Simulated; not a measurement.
# Cu2Mo2N8, revPBE: a self-consistent calculation at fixed positions

Program: an electronic-structure code (development build), plane waves with its own PAW datasets. The cell is a known structure type with other elements put in, at an estimated volume. It was generated, and needn't be a real material.

## Input

Lengths are in Å, energies in eV and positions fractional. Keys for the starting density, mixing and convergence are left out.

```yaml
crystal:
  lattice:
    - [4.81983746, 0.0, 0.0]
    - [-0.7502401, 5.93483528, 0.0]
    - [-0.21877728, 0.1171715, 4.99317377]
  atoms:
    - { symbol: Cu, position: [0.5065, 0.6608, 0.2555] }
    - { symbol: Cu, position: [0.4935, 0.3392, 0.7445] }
    - { symbol: Mo, position: [0.9775, 0.1729, 0.2447] }
    - { symbol: Mo, position: [0.0225, 0.8271, 0.7553] }
    - { symbol: "N", position: [0.2635, 0.3802, 0.4015] }
    - { symbol: "N", position: [0.7365, 0.6198, 0.5985] }
    - { symbol: "N", position: [0.2175, 0.909, 0.4465] }
    - { symbol: "N", position: [0.7825, 0.091, 0.5535] }
    - { symbol: "N", position: [0.7527, 0.3567, 0.0745] }
    - { symbol: "N", position: [0.2473, 0.6433, 0.9255] }
    - { symbol: "N", position: [0.7845, 0.8778, 0.0729] }
    - { symbol: "N", position: [0.2155, 0.1222, 0.9271] }
kpoints:
  mp_grid: { grid: [4, 3, 4], shift: [0.0, 0.5, 0.0] }
magnetization:
  spin_polarized: false
scf:
  occupations: { method: cold, width: 0.1375 }
  lower_state_search: "off"
hamiltonian:
  pseudopotentials: { kind: paw }
  xc: revpbe
basis:
  ecutwfc: 420
```

## Result

- Free energy: -26246.4469 eV per cell, -2187.2039 eV per atom (its zero depends on the PAW datasets)
- Energy extrapolated to zero smearing: -26246.4454 eV per cell
- Valence electrons: 106
- k-points at the start of the run: 26
- Spin: not polarised

Electrons near each atom are the smooth valence density's integral over a sphere (radii in Å: Cu 1.40, Mo 1.40, N 1.02). The spheres may overlap, only waves up to 11 Å⁻¹ are summed, and the values aren't ionic charges.

| Atom | Electrons |
|---|---|
| Cu 1 | 18.79 |
| Cu 2 | 18.79 |
| Mo 3 | 13.79 |
| Mo 4 | 13.79 |
| N 5 | 4.72 |
| N 6 | 4.72 |
| N 7 | 4.69 |
| N 8 | 4.69 |
| N 9 | 4.75 |
| N 10 | 4.75 |
| N 11 | 4.71 |
| N 12 | 4.71 |

Long-wave Fourier components of the smooth valence density, as its integral over the cell times exp(-iG·r), in electrons:

| h k l | d, Å | Re | Im |
|---|---|---|---|
| 0 1 0 | 5.933 | -5.82 | 0.00 |
| 0 0 1 | 4.993 | -0.17 | 0.00 |
| 1 0 0 | 4.778 | -9.41 | 0.00 |
| 1 -1 0 | 3.970 | 27.7 | 0.00 |
| 0 1 1 | 3.865 | 8.10 | 0.00 |
| 0 1 -1 | 3.777 | -8.13 | 0.00 |
| 1 0 -1 | 3.524 | -1.35 | 0.00 |
| 1 1 0 | 3.514 | 27.9 | 0.00 |
| 1 0 1 | 3.384 | 5.75 | 0.00 |
| 1 -1 -1 | 3.185 | -41.8 | 0.00 |
| 1 -1 1 | 3.035 | 36.7 | 0.00 |
| 0 2 0 | 2.967 | -19.1 | 0.00 |
| 1 1 -1 | 2.895 | 34.7 | 0.00 |
| 1 1 1 | 2.852 | -33.9 | 0.00 |

This state isn't known to be the ground state.
